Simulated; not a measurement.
# PtAl2, a composed functional: a self-consistent calculation at fixed positions

Program: an electronic-structure code (development build), plane waves with its own PAW datasets. The cell is strained, with displaced atoms. It was generated, and needn't be a real material.

## Input

Lengths are in Å, energies in eV and positions fractional. Keys for the starting density, mixing and convergence are left out.

```yaml
crystal:
  lattice:
    - [0.101836, 2.94577, 2.923677]
    - [2.897283, 0.055016, 2.970496]
    - [2.957456, 3.052763, -0.005157]
  atoms:
    - { symbol: Pt, position: [0.013129, 0.00411, 0.997191] }
    - { symbol: Al, position: [0.233717, 0.283095, 0.272196] }
    - { symbol: Al, position: [0.77596, 0.748545, 0.728668] }
kpoints:
  mp_grid: { grid: [6, 5, 5], shift: [0.5, 0.0, 0.0] }
magnetization:
  spin_polarized: false
scf:
  occupations: { method: fermi_dirac, width: 0.0333 }
  lower_state_search: "off"
hamiltonian:
  pseudopotentials: { kind: paw }
  xc: { exchange: r2scan, correlation: pbe }
basis:
  ecutwfc: 500
```

## Result

- Free energy: -13618.0617 eV per cell, -4539.3539 eV per atom (its zero depends on the PAW datasets)
- Energy extrapolated to zero smearing: -13618.0599 eV per cell
- Valence electrons: 24
- k-points at the start of the run: 75
- Spin: not polarised

Electrons near each atom are the smooth valence density's integral over a sphere (radii in Å: Pt 1.40, Al 1.40). The spheres may overlap, only waves up to 11 Å⁻¹ are summed, and the values aren't ionic charges.

| Atom | Electrons |
|---|---|
| Pt 1 | 17.43 |
| Al 2 | 2.38 |
| Al 3 | 2.37 |

Long-wave Fourier components of the smooth valence density, as its integral over the cell times exp(-iG·r), in electrons:

| h k l | d, Å | Re | Im |
|---|---|---|---|
| 0 0 1 | 3.450 | 12.0 | 0.22 |
| 1 1 1 | 3.444 | 12.4 | -1.13 |
| 0 1 0 | 3.357 | 11.8 | -0.28 |
| 1 0 0 | 3.286 | 12.0 | -0.99 |
| 1 0 1 | 2.968 | 9.84 | -0.68 |
| 1 1 0 | 2.949 | 9.77 | -1.04 |
| 0 1 1 | 2.873 | 9.72 | 0.00 |
| 1 1 2 | 2.124 | 6.74 | -0.48 |
| 0 1 -1 | 2.111 | 6.65 | -0.28 |
| 1 2 1 | 2.074 | 6.43 | -0.73 |
| 2 1 1 | 2.073 | 6.43 | -1.12 |
| 1 0 -1 | 2.043 | 6.23 | -0.64 |
| 1 -1 0 | 2.009 | 6.07 | -0.37 |
| 1 0 2 | 1.818 | 5.17 | -0.26 |

This state isn't known to be the ground state.
